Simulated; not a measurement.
# K2MnSe2O6, PBE: a self-consistent calculation at fixed positions

Program: an electronic-structure code (development build), plane waves with its own PAW datasets. The cell is strained, with displaced atoms. It was generated, and needn't be a real material.

## Input

Lengths are in Å, energies in eV and positions fractional. Keys for the starting density, mixing and convergence are left out.

```yaml
crystal:
  lattice:
    - [2.828585, 4.8856, -0.024699]
    - [-2.78753, 4.861897, -0.022974]
    - [-0.015596, -3.279667, 6.246156]
  atoms:
    - { symbol: K, position: [0.203774, 0.196121, 0.584987] }
    - { symbol: K, position: [0.805174, 0.81046, 0.417386] }
    - { symbol: Mn, position: [0.002452, 0.998872, 0.998632] }
    - { symbol: Se, position: [0.623391, 0.628634, 0.881674] }
    - { symbol: Se, position: [0.3632, 0.376332, 0.111358] }
    - { symbol: O, position: [0.757847, 0.274066, 0.772937] }
    - { symbol: O, position: [0.747647, 0.757142, 0.774788] }
    - { symbol: O, position: [0.268939, 0.750448, 0.76609] }
    - { symbol: O, position: [0.259868, 0.720981, 0.233013] }
    - { symbol: O, position: [0.724754, 0.251745, 0.231067] }
    - { symbol: O, position: [0.252639, 0.2413, 0.225093] }
kpoints:
  mp_grid: { grid: [4, 4, 3], shift: [0.0, 0.0, 0.0] }
magnetization:
  spin_polarized: true
scf:
  occupations: { method: fermi_dirac }
hamiltonian:
  pseudopotentials: { kind: paw }
  xc: pbe
basis:
  ecutwfc: 420
```

## Result

- Free energy: -21316.5110 eV per cell, -1937.8646 eV per atom (its zero depends on the PAW datasets)
- Energy extrapolated to zero smearing: -21316.5109 eV per cell
- Valence electrons: 101
- k-points at the start of the run: 26
- Spin: collinear
- Total spin moment of the cell: about 5.0 μB

Electrons near each atom are the smooth valence density's integral over a sphere (radii in Å: K 1.40, Mn 1.40, Se 1.40, O 0.95). The spheres may overlap, only waves up to 11 Å⁻¹ are summed, and the values aren't ionic charges. The spin moments are the program's own, from other spheres that don't overlap.

| Atom | Electrons | Spin moment, μB |
|---|---|---|
| K 1 | 7.84 | 0.00 |
| K 2 | 7.85 | 0.00 |
| Mn 3 | 14.03 | 4.15 |
| Se 4 | 16.87 | 0.01 |
| Se 5 | 16.84 | 0.01 |
| O 6 | 5.77 | 0.03 |
| O 7 | 5.73 | 0.03 |
| O 8 | 5.75 | 0.03 |
| O 9 | 5.79 | 0.03 |
| O 10 | 5.71 | 0.04 |
| O 11 | 5.73 | 0.04 |

Long-wave Fourier components of the smooth valence density, as its integral over the cell times exp(-iG·r), in electrons:

| h k l | d, Å | Re | Im |
|---|---|---|---|
| 0 0 1 | 6.230 | 26.1 | 0.64 |
| 1 1 -1 | 4.727 | -2.68 | -0.49 |
| 1 0 0 | 4.719 | -2.90 | -1.05 |
| 0 1 0 | 4.688 | -2.41 | 0.24 |
| 1 0 -1 | 4.338 | 11.9 | -0.63 |
| 0 1 -1 | 4.311 | 11.1 | -0.31 |
| 1 1 0 | 4.304 | 11.3 | 0.03 |
| 1 1 -2 | 3.389 | -19.7 | 0.15 |
| 1 0 1 | 3.367 | -18.8 | -0.61 |
| 0 1 1 | 3.357 | -19.4 | -0.12 |
| 0 0 2 | 3.115 | -7.90 | 0.39 |
| 1 0 -2 | 2.976 | 37.7 | -0.53 |
| 0 1 -2 | 2.967 | 36.4 | -0.97 |
| 1 1 1 | 2.952 | 36.0 | -0.05 |

This state isn't known to be the ground state.
